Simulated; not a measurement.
# AsClCa2, PBE: a self-consistent calculation at fixed positions

Program: an electronic-structure code (development build), plane waves with its own PAW datasets. The cell is a known structure type with other elements put in, then strained and with its atoms displaced. It was generated, and needn't be a real material.

## Input

Lengths are in Å, energies in eV and positions fractional. Keys for the starting density, mixing and convergence are left out.

```yaml
crystal:
  lattice:
    - [2.102433, 3.592053, -0.003301]
    - [-2.109949, 3.596392, -0.023785]
    - [-2.072829, 1.173816, 7.181176]
  atoms:
    - { symbol: As, position: [0.502931, 0.999422, 0.498004] }
    - { symbol: Cl, position: [0.990284, 0.00934, 0.002895] }
    - { symbol: Ca, position: [0.235179, 0.539623, 0.692392] }
    - { symbol: Ca, position: [0.758597, 0.463238, 0.303834] }
kpoints:
  mp_grid: { grid: [5, 5, 3], shift: [0.5, 0.5, 0.5] }
magnetization:
  spin_polarized: false
scf:
  occupations: { method: methfessel_paxton, width: 0.0149 }
  lower_state_search: "off"
hamiltonian:
  pseudopotentials: { kind: paw }
  xc: pbe
basis:
  ecutwfc: 420
```

## Result

- Free energy: -9575.7433 eV per cell, -2393.9358 eV per atom (its zero depends on the PAW datasets)
- Energy extrapolated to zero smearing: -9575.7433 eV per cell
- Valence electrons: 42
- k-points at the start of the run: 38
- Spin: not polarised

Electrons near each atom are the smooth valence density's integral over a sphere (radii in Å: As 1.40, Cl 1.28, Ca 1.40). The spheres may overlap, only waves up to 11 Å⁻¹ are summed, and the values aren't ionic charges.

| Atom | Electrons |
|---|---|
| As 1 | 14.35 |
| Cl 2 | 6.19 |
| Ca 3 | 8.49 |
| Ca 4 | 8.49 |

Long-wave Fourier components of the smooth valence density, as its integral over the cell times exp(-iG·r), in electrons:

| h k l | d, Å | Re | Im |
|---|---|---|---|
| 0 0 1 | 7.196 | -13.8 | -0.36 |
| 0 0 2 | 3.598 | 6.04 | -0.11 |
| 1 0 0 | 3.583 | -6.03 | 0.51 |
| 0 1 1 | 3.580 | -5.57 | -0.52 |
| 1 1 0 | 3.550 | -4.84 | 0.20 |
| 0 1 0 | 3.460 | 3.25 | -0.10 |
| 1 0 -1 | 3.437 | 3.33 | -0.10 |
| 1 1 1 | 3.402 | 3.04 | -0.37 |
| 1 0 1 | 3.019 | 24.0 | 0.41 |
| 1 1 -1 | 3.002 | 23.4 | -0.22 |
| 0 1 2 | 2.999 | 23.7 | 0.10 |
| 0 1 -1 | 2.799 | -0.49 | -0.17 |
| 1 0 -2 | 2.773 | -0.21 | 0.69 |
| 1 1 2 | 2.752 | -1.05 | -0.02 |

This state isn't known to be the ground state.
